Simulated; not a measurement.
# I6ZrCs2, a composed functional: a self-consistent calculation at fixed positions

Program: an electronic-structure code (development build), plane waves with its own PAW datasets. The cell is a known structure type with other elements put in, at an estimated volume. It was generated, and needn't be a real material.

## Input

Lengths are in Å, energies in eV and positions fractional. Keys for the starting density, mixing and convergence are left out.

```yaml
crystal:
  lattice:
    - [0.0, 5.86722, 5.86722]
    - [5.86722, 0.0, 5.86722]
    - [5.86722, 5.86722, 0.0]
  atoms:
    - { symbol: I, position: [0.7563, 0.2437, 0.2437] }
    - { symbol: I, position: [0.2437, 0.7563, 0.2437] }
    - { symbol: I, position: [0.2437, 0.7563, 0.7563] }
    - { symbol: I, position: [0.7563, 0.2437, 0.7563] }
    - { symbol: I, position: [0.2437, 0.2437, 0.7563] }
    - { symbol: I, position: [0.7563, 0.7563, 0.2437] }
    - { symbol: Zr, position: [0.0, 0.0, 0.0] }
    - { symbol: Cs, position: [0.25, 0.25, 0.25] }
    - { symbol: Cs, position: [0.75, 0.75, 0.75] }
kpoints:
  mp_grid: { grid: [3, 3, 3], shift: [0.0, 0.0, 0.0] }
magnetization:
  spin_polarized: false
scf:
  occupations: { method: fermi_dirac, width: 0.0145 }
  lower_state_search: "off"
hamiltonian:
  pseudopotentials: { kind: paw }
  xc: { exchange: { rpbe: 0.17, b88: 0.83 }, correlation: pbe }
basis:
  ecutwfc: 420
```

## Result

- Free energy: -60787.5410 eV per cell, -6754.1712 eV per atom (its zero depends on the PAW datasets)
- Energy extrapolated to zero smearing: -60787.5410 eV per cell
- Valence electrons: 132
- k-points at the start of the run: 4
- Spin: not polarised

Electrons near each atom are the smooth valence density's integral over a sphere (radii in Å: I 1.40, Zr 1.40, Cs 1.40). The spheres may overlap, only waves up to 11 Å⁻¹ are summed, and the values aren't ionic charges.

| Atom | Electrons |
|---|---|
| I 1 | 15.14 |
| I 2 | 15.14 |
| I 3 | 15.14 |
| I 4 | 15.14 |
| I 5 | 15.14 |
| I 6 | 15.14 |
| Zr 7 | 9.82 |
| Cs 8 | 6.68 |
| Cs 9 | 6.68 |

Long-wave Fourier components of the smooth valence density, as its integral over the cell times exp(-iG·r), in electrons:

| h k l | d, Å | Re | Im |
|---|---|---|---|
| 0 1 0 | 6.775 | 13.6 | 0.00 |
| 1 0 0 | 6.775 | 13.6 | 0.00 |
| 1 1 1 | 6.775 | 13.6 | 0.00 |
| 0 0 1 | 6.775 | 13.6 | 0.00 |
| 0 1 1 | 5.867 | 26.0 | 0.00 |
| 1 0 1 | 5.867 | 26.0 | 0.00 |
| 1 1 0 | 5.867 | 26.0 | 0.00 |
| 0 1 -1 | 4.149 | -7.84 | 0.00 |
| 1 0 -1 | 4.149 | -7.84 | 0.00 |
| 1 1 2 | 4.149 | -7.84 | 0.00 |
| 1 2 1 | 4.149 | -7.84 | 0.00 |
| 1 -1 0 | 4.149 | -7.84 | 0.00 |
| 2 1 1 | 4.149 | -7.84 | 0.00 |
| 2 2 1 | 3.538 | 5.92 | 0.00 |

This state isn't known to be the ground state.
